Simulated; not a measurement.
# Cu2N2Br2, a composed functional: a self-consistent calculation at fixed positions

Program: an electronic-structure code (development build), plane waves with its own PAW datasets. The cell is a known structure type with other elements put in, at an estimated volume. It was generated, and needn't be a real material.

## Input

Lengths are in Å, energies in eV and positions fractional. Keys for the starting density, mixing and convergence are left out.

```yaml
crystal:
  lattice:
    - [4.0582175, 0.0, 0.0]
    - [0.0, 3.53072811, 0.0]
    - [0.0, 0.0, 8.57885192]
  atoms:
    - { symbol: Cu, position: [0.0, 0.5, 0.095], spin: 1.0 }
    - { symbol: Cu, position: [0.5, 0.0, 0.905], spin: -1.0 }
    - { symbol: "N", position: [0.0, 0.0, 0.965] }
    - { symbol: "N", position: [0.5, 0.5, 0.035] }
    - { symbol: Br, position: [0.0, 0.0, 0.35] }
    - { symbol: Br, position: [0.5, 0.5, 0.65] }
kpoints:
  mp_grid: { grid: [5, 5, 2], shift: [0, 0, 0] }
magnetization:
  spin_polarized: true
scf:
  occupations: { method: fermi_dirac, width: 0.0789 }
hamiltonian:
  pseudopotentials: { kind: paw }
  xc:
    exchange: hjs_pbesol
    correlation: pbesol
    exx: { coeff: 0.208, omega: 0.19 }
basis:
  ecutwfc: 420
```

## Result

- Free energy: -19443.3542 eV per cell, -3240.5590 eV per atom (its zero depends on the PAW datasets)
- Energy extrapolated to zero smearing: -19443.3334 eV per cell
- Valence electrons: 62
- k-points at the start of the run: 18
- Spin: collinear
- Total spin moment of the cell: about 0.0 μB

Electrons near each atom are the smooth valence density's integral over a sphere (radii in Å: Cu 1.40, N 1.02, Br 1.40). The spheres may overlap, only waves up to 11 Å⁻¹ are summed, and the values aren't ionic charges. The spin moments are the program's own, from other spheres that don't overlap.

| Atom | Electrons | Spin moment, μB |
|---|---|---|
| Cu 1 | 18.59 | 0.05 |
| Cu 2 | 18.59 | -0.05 |
| N 3 | 4.45 | 0.93 |
| N 4 | 4.45 | -0.93 |
| Br 5 | 5.86 | -0.10 |
| Br 6 | 5.86 | 0.10 |

Long-wave Fourier components of the smooth valence density, as its integral over the cell times exp(-iG·r), in electrons:

| h k l | d, Å | Re | Im |
|---|---|---|---|
| 0 0 1 | 8.579 | 31.9 | 0.00 |
| 0 0 2 | 4.289 | 16.5 | 0.00 |
| 1 0 1 | 3.668 | 0.00 | -22.0 |
| 1 0 -1 | 3.668 | 0.00 | 22.0 |
| 0 1 1 | 3.265 | 0.00 | 13.0 |
| 0 1 -1 | 3.265 | 0.00 | -13.0 |
| 1 0 2 | 2.948 | 0.00 | -18.9 |
| 1 0 -2 | 2.948 | 0.00 | 18.9 |
| 0 0 3 | 2.860 | 3.82 | 0.00 |
| 0 1 2 | 2.726 | 0.00 | 32.6 |
| 0 1 -2 | 2.726 | 0.00 | -32.6 |
| 1 1 0 | 2.664 | -17.2 | 0.00 |
| 1 -1 0 | 2.664 | -17.2 | 0.00 |
| 1 1 1 | 2.544 | -18.9 | 0.00 |

This state isn't known to be the ground state.
